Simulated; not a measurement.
# I2Tm2O2, PBE: a self-consistent calculation at fixed positions

Program: an electronic-structure code (development build), plane waves with its own PAW datasets. The cell is strained, with displaced atoms. It was generated, and needn't be a real material.

## Input

Lengths are in Å, energies in eV and positions fractional. Keys for the starting density, mixing and convergence are left out.

```yaml
crystal:
  lattice:
    - [3.912968, -0.053225, -0.062464]
    - [-0.053225, 3.723813, 0.118328]
    - [-0.147296, 0.279032, 8.952167]
  atoms:
    - { symbol: I, position: [0.975095, 0.506656, 0.690458] }
    - { symbol: I, position: [0.502227, 0.008151, 0.309457] }
    - { symbol: Tm, position: [0.989052, 0.502671, 0.121347] }
    - { symbol: Tm, position: [0.513374, 0.009066, 0.878724] }
    - { symbol: O, position: [0.965809, 0.988081, 0.999283] }
    - { symbol: O, position: [0.509872, 0.50553, 0.991731] }
kpoints:
  mp_grid: { grid: [5, 5, 2], shift: [0.5, 0.0, 0.5] }
magnetization:
  spin_polarized: false
scf:
  occupations: { method: fermi_dirac }
  lower_state_search: "off"
hamiltonian:
  pseudopotentials: { kind: paw }
  xc: pbe
basis:
  ecutwfc: 420
```

## Result

- Free energy: -41991.1914 eV per cell, -6998.5319 eV per atom (its zero depends on the PAW datasets)
- Energy extrapolated to zero smearing: -41990.7782 eV per cell
- Valence electrons: 92
- k-points at the start of the run: 25
- Spin: not polarised

Electrons near each atom are the smooth valence density's integral over a sphere (radii in Å: I 1.40, Tm 1.40, O 0.95). The spheres may overlap, only waves up to 11 Å⁻¹ are summed, and the values aren't ionic charges.

| Atom | Electrons |
|---|---|
| I 1 | 15.18 |
| I 2 | 15.18 |
| Tm 3 | 21.10 |
| Tm 4 | 21.22 |
| O 5 | 5.79 |
| O 6 | 5.78 |

Long-wave Fourier components of the smooth valence density, as its integral over the cell times exp(-iG·r), in electrons:

| h k l | d, Å | Re | Im |
|---|---|---|---|
| 0 0 1 | 8.935 | 31.5 | 0.33 |
| 0 0 2 | 4.468 | -6.80 | 0.59 |
| 1 0 0 | 3.910 | -0.24 | 6.24 |
| 0 1 0 | 3.717 | -0.05 | -0.29 |
| 1 0 -1 | 3.624 | 1.71 | 4.92 |
| 1 0 1 | 3.542 | -1.78 | 0.11 |
| 0 1 1 | 3.510 | -0.15 | 1.99 |
| 0 1 -1 | 3.359 | 0.12 | -2.01 |
| 1 0 -2 | 2.989 | -0.68 | 45.4 |
| 0 0 3 | 2.978 | 6.36 | 0.79 |
| 0 1 2 | 2.949 | 1.77 | 44.8 |
| 1 0 2 | 2.898 | 0.70 | -44.3 |
| 0 1 -2 | 2.774 | -1.66 | -41.8 |
| 1 -1 0 | 2.730 | -39.5 | -2.56 |

This state isn't known to be the ground state.
